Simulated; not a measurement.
# TbBi2BrO4, r2SCAN: a self-consistent calculation at fixed positions

Program: an electronic-structure code (development build), plane waves with its own PAW datasets. The cell is a known structure type with other elements put in, then strained and with its atoms displaced. It was generated, and needn't be a real material.

## Input

Lengths are in Å, energies in eV and positions fractional. Keys for the starting density, mixing and convergence are left out.

```yaml
crystal:
  lattice:
    - [4.009794, 0.017077, -0.025311]
    - [0.017077, 3.860609, 0.018152]
    - [-0.058401, 0.041883, 9.135631]
  atoms:
    - { symbol: Tb, position: [0.006508, 0.00772, 0.99663] }
    - { symbol: Bi, position: [0.499365, 0.485367, 0.72469] }
    - { symbol: Bi, position: [0.514695, 0.46698, 0.286812] }
    - { symbol: Br, position: [0.011616, 0.016687, 0.494942] }
    - { symbol: O, position: [0.49887, 0.039246, 0.837345] }
    - { symbol: O, position: [0.968278, 0.511832, 0.841082] }
    - { symbol: O, position: [0.540083, 0.005095, 0.16065] }
    - { symbol: O, position: [0.016927, 0.51151, 0.152829] }
kpoints:
  mp_grid: { grid: [5, 5, 2], shift: [0.0, 0.0, 0.5] }
magnetization:
  spin_polarized: false
scf:
  occupations: { method: fermi_dirac }
  lower_state_search: standard
hamiltonian:
  pseudopotentials: { kind: paw }
  xc: r2scan
basis:
  ecutwfc: 500
```

## Result

- Free energy: -39846.4896 eV per cell, -4980.8112 eV per atom (its zero depends on the PAW datasets)
- Energy extrapolated to zero smearing: -39846.4894 eV per cell
- Valence electrons: 80
- k-points at the start of the run: 25
- Spin: not polarised

Electrons near each atom are the smooth valence density's integral over a sphere (radii in Å: Tb 1.40, Bi 1.40, Br 1.40, O 0.95). The spheres may overlap, only waves up to 11 Å⁻¹ are summed, and the values aren't ionic charges.

| Atom | Electrons |
|---|---|
| Tb 1 | 16.69 |
| Bi 2 | 12.83 |
| Bi 3 | 12.64 |
| Br 4 | 6.11 |
| O 5 | 5.77 |
| O 6 | 5.72 |
| O 7 | 5.69 |
| O 8 | 5.66 |

Long-wave Fourier components of the smooth valence density, as its integral over the cell times exp(-iG·r), in electrons:

| h k l | d, Å | Re | Im |
|---|---|---|---|
| 0 0 1 | 9.135 | 18.7 | 0.50 |
| 0 0 2 | 4.567 | -9.34 | 2.10 |
| 1 0 0 | 4.009 | -1.61 | 1.72 |
| 0 1 0 | 3.860 | -1.56 | -4.61 |
| 1 0 -1 | 3.689 | 12.7 | 0.60 |
| 1 0 1 | 3.654 | 14.1 | 0.31 |
| 0 1 1 | 3.568 | 12.4 | -0.36 |
| 0 1 -1 | 3.544 | 12.6 | 0.30 |
| 0 0 3 | 3.045 | -0.61 | -1.21 |
| 1 0 -2 | 3.032 | 30.3 | -1.38 |
| 1 0 2 | 2.994 | 28.7 | -2.56 |
| 0 1 2 | 2.962 | 29.1 | 1.16 |
| 0 1 -2 | 2.935 | 26.0 | 1.78 |
| 1 1 0 | 2.793 | 10.8 | 2.56 |

This state isn't known to be the ground state.
